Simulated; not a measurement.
# BH3, HSE06: a self-consistent calculation at fixed positions

Program: an electronic-structure code (development build), plane waves with its own PAW datasets. The system is an isolated atom, molecule or cluster in a periodic box.

## Input

Lengths are in Å, energies in eV and positions fractional. Keys for the starting density, mixing and convergence are left out.

```yaml
crystal:
  lattice:
    - [11.694752, 0.0, 0.0]
    - [0.0, 12.088359, 0.0]
    - [0.0, 0.0, 12.532297]
  atoms:
    - { symbol: B, position: [0.505221384, 0.48161413, 0.497363331] }
    - { symbol: H, position: [0.452155653, 0.562566878, 0.513359916] }
    - { symbol: H, position: [0.547844347, 0.437433122, 0.578062309] }
    - { symbol: H, position: [0.506804255, 0.443581911, 0.421937691] }
kpoints:
  mp_grid: { grid: [1, 1, 1], shift: [0, 0, 0] }
magnetization:
  spin_polarized: false
scf:
  occupations: { method: fermi_dirac }
hamiltonian:
  pseudopotentials: { kind: paw }
  xc: hse06
basis:
  ecutwfc: 420
```

## Result

- Free energy: -202.4640 eV per cell, -50.6160 eV per atom (its zero depends on the PAW datasets)
- Valence electrons: 6
- k-points at the start of the run: 1
- Spin: not polarised

Electrons near each atom are the smooth valence density's integral over a sphere (radii in Å: B 1.15, H 0.66). The spheres may overlap, only waves up to 11 Å⁻¹ are summed, and the values aren't ionic charges.

| Atom | Electrons |
|---|---|
| B 1 | 3.26 |
| H 2 | 0.81 |
| H 3 | 0.76 |
| H 4 | 0.92 |

Long-wave Fourier components of the smooth valence density, as its integral over the cell times exp(-iG·r), in electrons:

| h k l | d, Å | Re | Im |
|---|---|---|---|
| 0 0 1 | 12.532 | -5.54 | 0.06 |
| 0 1 0 | 12.088 | -5.54 | -0.67 |
| 1 0 0 | 11.695 | -5.69 | 0.13 |
| 0 1 1 | 8.700 | 5.10 | 0.52 |
| 0 1 -1 | 8.700 | 5.14 | 0.61 |
| 1 0 1 | 8.550 | 5.14 | -0.12 |
| 1 0 -1 | 8.550 | 5.36 | -0.06 |
| 1 1 0 | 8.405 | 5.54 | 0.53 |
| 1 -1 0 | 8.405 | 4.97 | -0.76 |
| 1 1 1 | 6.981 | -5.00 | -0.40 |
| 1 1 -1 | 6.981 | -5.25 | -0.54 |
| 1 -1 1 | 6.981 | -4.52 | 0.58 |
| 1 -1 -1 | 6.981 | -4.66 | 0.65 |
| 0 0 2 | 6.266 | 4.34 | -0.10 |

This state isn't known to be the ground state.
